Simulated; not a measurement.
# N2Ni2, HSE06: a self-consistent calculation at fixed positions

Program: an electronic-structure code (development build), plane waves with its own PAW datasets. The cell is a known structure type with other elements put in, at an estimated volume. It was generated, and needn't be a real material.

## Input

Lengths are in Å, energies in eV and positions fractional. Keys for the starting density, mixing and convergence are left out.

```yaml
crystal:
  lattice:
    - [1.36529, 2.364749, 0.0]
    - [-1.36529, 2.364749, 0.0]
    - [0.0, 0.0, 4.385566]
  atoms:
    - { symbol: "N", position: [0.3333, 0.3334, 0.25] }
    - { symbol: "N", position: [0.6666, 0.6667, 0.75] }
    - { symbol: Ni, position: [0.0, 0.0, 0.0], spin: 2.0 }
    - { symbol: Ni, position: [0.0, 0.0, 0.5], spin: -2.0 }
kpoints:
  mp_grid: { grid: [7, 7, 4], shift: [0, 0, 0] }
magnetization:
  spin_polarized: true
scf:
  occupations: { method: gaussian, width: 0.1598 }
hamiltonian:
  pseudopotentials: { kind: paw }
  xc: hse06
basis:
  ecutwfc: 420
```

## Result

- Free energy: -12440.0170 eV per cell, -3110.0043 eV per atom (its zero depends on the PAW datasets)
- Energy extrapolated to zero smearing: -12440.0129 eV per cell
- Valence electrons: 46
- k-points at the start of the run: 60
- Spin: collinear
- Total spin moment of the cell: about 0.4 μB

Electrons near each atom are the smooth valence density's integral over a sphere (radii in Å: N 1.02, Ni 1.38). The spheres may overlap, only waves up to 11 Å⁻¹ are summed, and the values aren't ionic charges. The spin moments are the program's own, from other spheres that don't overlap.

| Atom | Electrons | Spin moment, μB |
|---|---|---|
| N 1 | 5.15 | 0.00 |
| N 2 | 5.15 | 0.00 |
| Ni 3 | 19.41 | 0.21 |
| Ni 4 | 19.41 | 0.21 |

Long-wave Fourier components of the smooth valence density, as its integral over the cell times exp(-iG·r), in electrons:

| h k l | d, Å | Re | Im |
|---|---|---|---|
| 0 1 0 | 2.365 | 21.1 | 0.00 |
| 1 0 0 | 2.365 | 21.1 | 0.00 |
| 1 1 0 | 2.365 | 21.1 | 0.00 |
| 0 0 2 | 2.193 | 17.7 | 0.00 |
| 0 1 1 | 2.081 | -3.83 | 0.00 |
| 0 1 -1 | 2.081 | 3.83 | 0.00 |
| 1 0 1 | 2.081 | -3.83 | 0.00 |
| 1 0 -1 | 2.081 | 3.83 | 0.00 |
| 1 1 1 | 2.081 | 3.83 | 0.00 |
| 1 1 -1 | 2.081 | -3.83 | 0.00 |
| 0 1 2 | 1.608 | 18.2 | 0.00 |
| 0 1 -2 | 1.608 | 18.2 | 0.00 |
| 1 0 2 | 1.608 | 18.2 | 0.00 |
| 1 0 -2 | 1.608 | 18.2 | 0.00 |

This state isn't known to be the ground state.
